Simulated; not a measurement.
# C2Cl6F6B2, PBE: a self-consistent calculation at fixed positions

Program: an electronic-structure code (development build), plane waves with its own PAW datasets. The cell is a known structure type with other elements put in, at an estimated volume. It was generated, and needn't be a real material.

## Input

Lengths are in Å, energies in eV and positions fractional. Keys for the starting density, mixing and convergence are left out.

```yaml
crystal:
  lattice:
    - [5.650457, 4.553267, 0.0]
    - [5.650457, -4.553267, 0.0]
    - [0.286793, 0.0, -6.036711]
  atoms:
    - { symbol: C, position: [0.3542, 0.3542, 0.2408] }
    - { symbol: C, position: [0.6458, 0.6458, 0.7592] }
    - { symbol: Cl, position: [0.3005, 0.9488, 0.19383] }
    - { symbol: Cl, position: [0.0512, 0.6995, 0.80617] }
    - { symbol: Cl, position: [0.6995, 0.0512, 0.80617] }
    - { symbol: Cl, position: [0.9488, 0.3005, 0.19383] }
    - { symbol: F, position: [0.37036, 0.37036, 0.0265] }
    - { symbol: F, position: [0.62964, 0.62964, 0.9735] }
    - { symbol: Cl, position: [0.17275, 0.17275, 0.6389] }
    - { symbol: Cl, position: [0.82725, 0.82725, 0.3611] }
    - { symbol: B, position: [0.19175, 0.19175, 0.31805] }
    - { symbol: B, position: [0.80825, 0.80825, 0.68195] }
    - { symbol: F, position: [0.52016, 0.29056, 0.3157] }
    - { symbol: F, position: [0.70944, 0.47984, 0.6843] }
    - { symbol: F, position: [0.47984, 0.70944, 0.6843] }
    - { symbol: F, position: [0.29056, 0.52016, 0.3157] }
kpoints:
  mp_grid: { grid: [3, 3, 3], shift: [0.0, 0.0, 0.5] }
magnetization:
  spin_polarized: false
scf:
  occupations: { method: fermi_dirac }
  lower_state_search: "off"
hamiltonian:
  pseudopotentials: { kind: paw }
  xc: pbe
basis:
  ecutwfc: 420
```

## Result

- Free energy: -12140.0820 eV per cell, -758.7551 eV per atom (its zero depends on the PAW datasets)
- Energy extrapolated to zero smearing: -12139.9104 eV per cell
- Valence electrons: 98
- k-points at the start of the run: 10
- Spin: not polarised

Electrons near each atom are the smooth valence density's integral over a sphere (radii in Å: C 1.06, Cl 1.28, F 0.96, B 1.15). The spheres may overlap, only waves up to 11 Å⁻¹ are summed, and the values aren't ionic charges.

| Atom | Electrons |
|---|---|
| C 1 | 6.15 |
| C 2 | 6.15 |
| Cl 3 | 6.16 |
| Cl 4 | 6.16 |
| Cl 5 | 6.16 |
| Cl 6 | 6.16 |
| F 7 | 6.91 |
| F 8 | 6.91 |
| Cl 9 | 6.15 |
| Cl 10 | 6.15 |
| B 11 | 2.90 |
| B 12 | 2.90 |
| F 13 | 6.91 |
| F 14 | 6.91 |
| F 15 | 6.91 |
| F 16 | 6.91 |

Long-wave Fourier components of the smooth valence density, as its integral over the cell times exp(-iG·r), in electrons:

| h k l | d, Å | Re | Im |
|---|---|---|---|
| 1 0 0 | 7.088 | -14.5 | 0.00 |
| 0 1 0 | 7.088 | -14.5 | 0.00 |
| 0 0 1 | 6.037 | 1.33 | 0.00 |
| 1 1 0 | 5.644 | -2.54 | 0.00 |
| 0 1 1 | 4.665 | -22.0 | 0.00 |
| 1 0 1 | 4.665 | -22.0 | 0.00 |
| 1 -1 0 | 4.553 | 23.1 | 0.00 |
| 0 1 -1 | 4.530 | 14.3 | 0.00 |
| 1 0 -1 | 4.530 | 14.3 | 0.00 |
| 1 1 1 | 4.224 | 13.8 | 0.00 |
| 1 1 -1 | 4.029 | -13.5 | 0.00 |
| 1 -1 1 | 3.635 | 0.25 | 0.00 |
| 1 -1 -1 | 3.635 | 0.25 | 0.00 |
| 2 0 0 | 3.544 | -7.84 | 0.00 |

This state isn't known to be the ground state.
